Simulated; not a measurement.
# Ru4Se8, PBEsol: a self-consistent calculation at fixed positions

Program: an electronic-structure code (development build), plane waves with its own PAW datasets. The cell is a slab in vacuum. It was generated, and needn't be a real material.

## Input

Lengths are in Å, energies in eV and positions fractional. Keys for the starting density, mixing and convergence are left out.

```yaml
crystal:
  lattice:
    - [5.794844, 0.0, 0.0]
    - [-0.065164, -5.804926, 0.0]
    - [0.0, 0.0, 16.376467]
  atoms:
    - { symbol: Ru, position: [0.010842, 0.015972, 0.157259] }
    - { symbol: Ru, position: [0.514938, 0.495182, 0.15617] }
    - { symbol: Ru, position: [0.5092, 0.008084, 0.333555] }
    - { symbol: Ru, position: [0.02643, 0.517481, 0.330195] }
    - { symbol: Se, position: [0.646996, 0.630141, 0.020686] }
    - { symbol: Se, position: [0.889297, 0.150302, 0.288066] }
    - { symbol: Se, position: [0.130482, 0.371805, 0.10436] }
    - { symbol: Se, position: [0.389595, 0.889996, 0.195674] }
    - { symbol: Se, position: [0.377498, 0.376242, 0.287605] }
    - { symbol: Se, position: [0.12518, 0.876397, 0.02333] }
    - { symbol: Se, position: [0.865737, 0.631436, 0.199125] }
    - { symbol: Se, position: [0.625802, 0.102438, 0.111325] }
kpoints:
  mp_grid: { grid: [3, 3, 1], shift: [0.5, 0.5, 0.0] }
magnetization:
  spin_polarized: false
scf:
  occupations: { method: fermi_dirac, width: 0.0234 }
  lower_state_search: "off"
hamiltonian:
  pseudopotentials: { kind: paw }
  xc: pbesol
basis:
  ecutwfc: 420
```

## Result

- Free energy: -66654.7437 eV per cell, -5554.5620 eV per atom (its zero depends on the PAW datasets)
- Energy extrapolated to zero smearing: -66654.7334 eV per cell
- Valence electrons: 192
- k-points at the start of the run: 5
- Spin: not polarised

Electrons near each atom are the smooth valence density's integral over a sphere (radii in Å: Ru 1.40, Se 1.40). The spheres may overlap, only waves up to 11 Å⁻¹ are summed, and the values aren't ionic charges.

| Atom | Electrons |
|---|---|
| Ru 1 | 15.62 |
| Ru 2 | 15.53 |
| Ru 3 | 15.02 |
| Ru 4 | 15.14 |
| Se 5 | 14.75 |
| Se 6 | 15.22 |
| Se 7 | 15.11 |
| Se 8 | 15.35 |
| Se 9 | 15.31 |
| Se 10 | 14.78 |
| Se 11 | 15.32 |
| Se 12 | 15.21 |

Long-wave Fourier components of the smooth valence density, as its integral over the cell times exp(-iG·r), in electrons:

| h k l | d, Å | Re | Im |
|---|---|---|---|
| 0 0 1 | 16.377 | 60.6 | -138 |
| 0 0 2 | 8.188 | -42.0 | -44.2 |
| 0 1 0 | 5.805 | 1.41 | -1.52 |
| 1 0 0 | 5.795 | 0.31 | 0.59 |
| 0 1 1 | 5.471 | -10.2 | 14.5 |
| 0 1 -1 | 5.471 | 13.9 | 16.1 |
| 1 0 1 | 5.463 | 0.76 | 2.79 |
| 1 0 -1 | 5.463 | 0.96 | 1.39 |
| 0 0 3 | 5.459 | 8.61 | -3.85 |
| 0 1 2 | 4.736 | 7.32 | 15.0 |
| 0 1 -2 | 4.736 | -5.64 | 21.7 |
| 1 0 2 | 4.730 | 3.96 | 1.23 |
| 1 0 -2 | 4.730 | -0.51 | -0.64 |
| 1 -1 0 | 4.124 | 1.36 | 0.14 |

This state isn't known to be the ground state.
